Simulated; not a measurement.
# BIO2, PBE: a self-consistent calculation at fixed positions

Program: an electronic-structure code (development build), plane waves with its own PAW datasets. The system is an isolated atom, molecule or cluster in a periodic box.

## Input

Lengths are in Å, energies in eV and positions fractional. Keys for the starting density, mixing and convergence are left out.

```yaml
crystal:
  lattice:
    - [11.693832, 0.0, 0.0]
    - [0.0, 12.546206, 0.0]
    - [0.0, 0.0, 13.073983]
  atoms:
    - { symbol: B, position: [0.546904757, 0.49672458, 0.480374197] }
    - { symbol: I, position: [0.453095243, 0.422312493, 0.59473563] }
    - { symbol: O, position: [0.498913606, 0.577687507, 0.45196185] }
    - { symbol: O, position: [0.536872634, 0.431667583, 0.40526437] }
kpoints:
  mp_grid: { grid: [1, 1, 1], shift: [0.0, 0.0, 0.0] }
magnetization:
  spin_polarized: false
scf:
  occupations: { method: fermi_dirac, width: 0.0401 }
  lower_state_search: "off"
hamiltonian:
  pseudopotentials: { kind: paw }
  xc: pbe
basis:
  ecutwfc: 420
```

## Result

- Free energy: -8798.2942 eV per cell, -2199.5736 eV per atom (its zero depends on the PAW datasets)
- Energy extrapolated to zero smearing: -8798.2788 eV per cell
- Valence electrons: 32
- k-points at the start of the run: 1
- Spin: not polarised

Electrons near each atom are the smooth valence density's integral over a sphere (radii in Å: B 1.15, I 1.40, O 0.95). The spheres may overlap, only waves up to 11 Å⁻¹ are summed, and the values aren't ionic charges.

| Atom | Electrons |
|---|---|
| B 1 | 5.73 |
| I 2 | 15.10 |
| O 3 | 5.76 |
| O 4 | 5.66 |

Long-wave Fourier components of the smooth valence density, as its integral over the cell times exp(-iG·r), in electrons:

| h k l | d, Å | Re | Im |
|---|---|---|---|
| 0 0 1 | 13.074 | -26.9 | 3.59 |
| 0 1 0 | 12.546 | -27.9 | -7.37 |
| 1 0 0 | 11.694 | -29.9 | -2.62 |
| 0 1 1 | 9.052 | 27.0 | 2.65 |
| 0 1 -1 | 9.052 | 19.9 | 8.44 |
| 1 0 1 | 8.716 | 28.6 | -1.10 |
| 1 0 -1 | 8.716 | 21.8 | 5.13 |
| 1 1 0 | 8.554 | 24.6 | 8.82 |
| 1 -1 0 | 8.554 | 27.6 | -4.57 |
| 1 1 1 | 7.158 | -27.0 | -5.59 |
| 1 1 -1 | 7.158 | -14.6 | -7.68 |
| 1 -1 1 | 7.158 | -22.8 | 7.36 |
| 1 -1 -1 | 7.158 | -23.6 | -0.57 |
| 0 0 2 | 6.537 | 14.5 | -4.62 |

This state isn't known to be the ground state.
